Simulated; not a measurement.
# BeK3As2, r2SCAN: a self-consistent calculation at fixed positions

Program: an electronic-structure code (development build), plane waves with its own PAW datasets. The cell is a crystal's, with a point defect. It was generated, and needn't be a real material.

## Input

Lengths are in Å, energies in eV and positions fractional. Keys for the starting density, mixing and convergence are left out.

```yaml
crystal:
  lattice:
    - [2.964483, 4.988425, 0.097298]
    - [-2.853907, 4.924584, 0.028757]
    - [0.066906, -3.194155, 8.630011]
  atoms:
    - { symbol: Be, position: [0.006205, 0.995724, 0.989452] }
    - { symbol: K, position: [0.570401, 0.683619, 0.875261] }
    - { symbol: As, position: [0.111572, 0.043791, 0.244532] }
    - { symbol: As, position: [0.960319, 0.86244, 0.755195] }
    - { symbol: K, position: [0.193208, 0.250165, 0.64001] }
    - { symbol: K, position: [0.803882, 0.810407, 0.392144] }
kpoints:
  mp_grid: { grid: [4, 4, 2], shift: [0.5, 0.0, 0.5] }
magnetization:
  spin_polarized: false
scf:
  occupations: { method: fermi_dirac }
  lower_state_search: "off"
hamiltonian:
  pseudopotentials: { kind: paw }
  xc: r2scan
basis:
  ecutwfc: 500
```

## Result

- Free energy: -14451.3602 eV per cell, -2408.5600 eV per atom (its zero depends on the PAW datasets)
- Energy extrapolated to zero smearing: -14451.2763 eV per cell
- Valence electrons: 59
- k-points at the start of the run: 16
- Spin: not polarised

Electrons near each atom are the smooth valence density's integral over a sphere (radii in Å: Be 1.31, K 1.40, As 1.40). The spheres may overlap, only waves up to 11 Å⁻¹ are summed, and the values aren't ionic charges.

| Atom | Electrons |
|---|---|
| Be 1 | 1.86 |
| K 2 | 7.83 |
| As 3 | 13.89 |
| As 4 | 14.16 |
| K 5 | 7.84 |
| K 6 | 7.82 |

Long-wave Fourier components of the smooth valence density, as its integral over the cell times exp(-iG·r), in electrons:

| h k l | d, Å | Re | Im |
|---|---|---|---|
| 0 0 1 | 8.668 | -3.05 | 7.01 |
| 1 0 0 | 5.002 | 22.2 | -2.22 |
| 0 1 0 | 4.874 | 21.7 | 12.2 |
| 1 1 -1 | 4.845 | 22.3 | -3.54 |
| 1 1 0 | 4.669 | 2.33 | -3.61 |
| 1 0 -1 | 4.667 | -1.16 | 1.91 |
| 0 1 -1 | 4.653 | 6.33 | 11.2 |
| 0 0 2 | 4.334 | -23.6 | 6.56 |
| 1 0 1 | 4.061 | -9.79 | -0.12 |
| 0 1 1 | 3.934 | -10.0 | -3.06 |
| 1 1 -2 | 3.894 | -9.61 | -0.68 |
| 1 1 1 | 3.633 | -3.44 | -8.61 |
| 0 1 -2 | 3.606 | 0.19 | -2.82 |
| 1 0 -2 | 3.570 | -4.82 | 11.6 |

This state isn't known to be the ground state.
